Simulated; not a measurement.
# YS, r2SCAN: a self-consistent calculation at fixed positions

Program: an electronic-structure code (development build), plane waves with its own PAW datasets. The cell is a known structure type with other elements put in, then strained and with its atoms displaced. It was generated, and needn't be a real material.

## Input

Lengths are in Å, energies in eV and positions fractional. Keys for the starting density, mixing and convergence are left out.

```yaml
crystal:
  lattice:
    - [0.012391, 2.768724, 2.824365]
    - [2.838712, -0.002851, 2.839608]
    - [2.8505, 2.795755, -0.014639]
  atoms:
    - { symbol: "Y", position: [0.922283, 0.968928, 0.014034] }
    - { symbol: S, position: [0.569717, 0.490983, 0.4603] }
kpoints:
  mp_grid: { grid: [6, 6, 6], shift: [0.0, 0.0, 0.0] }
magnetization:
  spin_polarized: false
scf:
  occupations: { method: methfessel_paxton, width: 0.1744 }
  lower_state_search: "off"
hamiltonian:
  pseudopotentials: { kind: paw }
  xc: r2scan
basis:
  ecutwfc: 500
```

## Result

- Free energy: -4769.1085 eV per cell, -2384.5543 eV per atom (its zero depends on the PAW datasets)
- Energy extrapolated to zero smearing: -4769.1088 eV per cell
- Valence electrons: 17
- k-points at the start of the run: 112
- Spin: not polarised

Electrons near each atom are the smooth valence density's integral over a sphere (radii in Å: Y 1.40, S 1.32). The spheres may overlap, only waves up to 11 Å⁻¹ are summed, and the values aren't ionic charges.

| Atom | Electrons |
|---|---|
| Y 1 | 9.05 |
| S 2 | 5.59 |

Long-wave Fourier components of the smooth valence density, as its integral over the cell times exp(-iG·r), in electrons:

| h k l | d, Å | Re | Im |
|---|---|---|---|
| 0 0 1 | 3.277 | 2.76 | -1.30 |
| 0 1 0 | 3.259 | 2.56 | 0.95 |
| 1 1 1 | 3.254 | 1.73 | 3.69 |
| 1 0 0 | 3.235 | 2.32 | 4.03 |
| 1 1 0 | 2.839 | 6.02 | 2.19 |
| 0 1 1 | 2.838 | 7.23 | 1.25 |
| 1 0 1 | 2.784 | 6.69 | 1.44 |
| 1 2 1 | 2.008 | 2.81 | 1.93 |
| 1 0 -1 | 2.007 | 3.01 | 1.01 |
| 0 1 -1 | 1.998 | 3.41 | 0.61 |
| 1 1 2 | 1.996 | 3.29 | 1.47 |
| 1 -1 0 | 1.979 | 3.36 | 0.42 |
| 2 1 1 | 1.977 | 1.93 | 2.01 |
| 1 1 -1 | 1.715 | 1.30 | 1.47 |

This state isn't known to be the ground state.
